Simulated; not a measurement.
# S8Ag4Ho4, r2SCAN: a self-consistent calculation at fixed positions

Program: an electronic-structure code (development build), plane waves with its own PAW datasets. The cell is a known structure type with other elements put in, then strained and with its atoms displaced. It was generated, and needn't be a real material.

## Input

Lengths are in Å, energies in eV and positions fractional. Keys for the starting density, mixing and convergence are left out.

```yaml
crystal:
  lattice:
    - [6.559185, -0.0531, 0.006907]
    - [-0.106431, 13.313531, -0.208677]
    - [0.004196, -0.063254, 4.102939]
  atoms:
    - { symbol: S, position: [0.066421, 0.233592, 0.751023] }
    - { symbol: S, position: [0.429083, 0.794, 0.220333] }
    - { symbol: S, position: [0.584138, 0.263382, 0.249817] }
    - { symbol: S, position: [0.909939, 0.717814, 0.766475] }
    - { symbol: Ag, position: [0.260332, 0.37737, 0.010909] }
    - { symbol: Ag, position: [0.195735, 0.634198, 0.500302] }
    - { symbol: Ag, position: [0.797739, 0.097254, 0.996633] }
    - { symbol: Ag, position: [0.689759, 0.866682, 0.478724] }
    - { symbol: S, position: [0.48498, 0.031468, 0.731378] }
    - { symbol: S, position: [0.99316, 0.958468, 0.324816] }
    - { symbol: S, position: [0.993876, 0.474645, 0.275346] }
    - { symbol: S, position: [0.539621, 0.516853, 0.804271] }
    - { symbol: Ho, position: [0.308355, 0.136908, 0.196597] }
    - { symbol: Ho, position: [0.229697, 0.857786, 0.750815] }
    - { symbol: Ho, position: [0.777002, 0.354339, 0.72648] }
    - { symbol: Ho, position: [0.695004, 0.645619, 0.2316] }
kpoints:
  mp_grid: { grid: [3, 2, 5], shift: [0.0, 0.5, 0.0] }
magnetization:
  spin_polarized: false
scf:
  occupations: { method: fermi_dirac }
hamiltonian:
  pseudopotentials: { kind: paw }
  xc: r2scan
basis:
  ecutwfc: 500
```

## Result

- Free energy: -82994.3557 eV per cell, -5187.1472 eV per atom (its zero depends on the PAW datasets)
- Energy extrapolated to zero smearing: -82993.6517 eV per cell
- Valence electrons: 208
- k-points at the start of the run: 15
- Spin: not polarised

Electrons near each atom are the smooth valence density's integral over a sphere (radii in Å: S 1.32, Ag 1.40, Ho 1.40). The spheres may overlap, only waves up to 11 Å⁻¹ are summed, and the values aren't ionic charges.

| Atom | Electrons |
|---|---|
| S 1 | 5.44 |
| S 2 | 5.67 |
| S 3 | 5.49 |
| S 4 | 5.48 |
| Ag 5 | 18.02 |
| Ag 6 | 17.97 |
| Ag 7 | 17.97 |
| Ag 8 | 18.25 |
| S 9 | 5.43 |
| S 10 | 5.36 |
| S 11 | 5.33 |
| S 12 | 5.34 |
| Ho 13 | 18.90 |
| Ho 14 | 18.92 |
| Ho 15 | 18.90 |
| Ho 16 | 18.90 |

Long-wave Fourier components of the smooth valence density, as its integral over the cell times exp(-iG·r), in electrons:

| h k l | d, Å | Re | Im |
|---|---|---|---|
| 0 1 0 | 13.307 | 3.48 | 4.24 |
| 0 2 0 | 6.654 | -13.7 | 2.43 |
| 1 0 0 | 6.559 | -3.91 | 1.33 |
| 1 -1 0 | 5.921 | -4.65 | 2.02 |
| 1 1 0 | 5.846 | -6.09 | -3.03 |
| 1 -2 0 | 4.709 | 0.48 | 1.39 |
| 1 2 0 | 4.634 | 4.02 | 3.55 |
| 0 3 0 | 4.436 | 6.04 | -8.05 |
| 0 0 1 | 4.101 | 4.59 | -1.59 |
| 0 1 -1 | 3.954 | -0.01 | -39.7 |
| 0 1 1 | 3.886 | 5.25 | -40.7 |
| 1 -3 0 | 3.702 | 7.39 | 21.0 |
| 1 3 0 | 3.647 | 10.7 | 18.1 |
| 0 2 -1 | 3.541 | 50.7 | -8.03 |

This state isn't known to be the ground state.
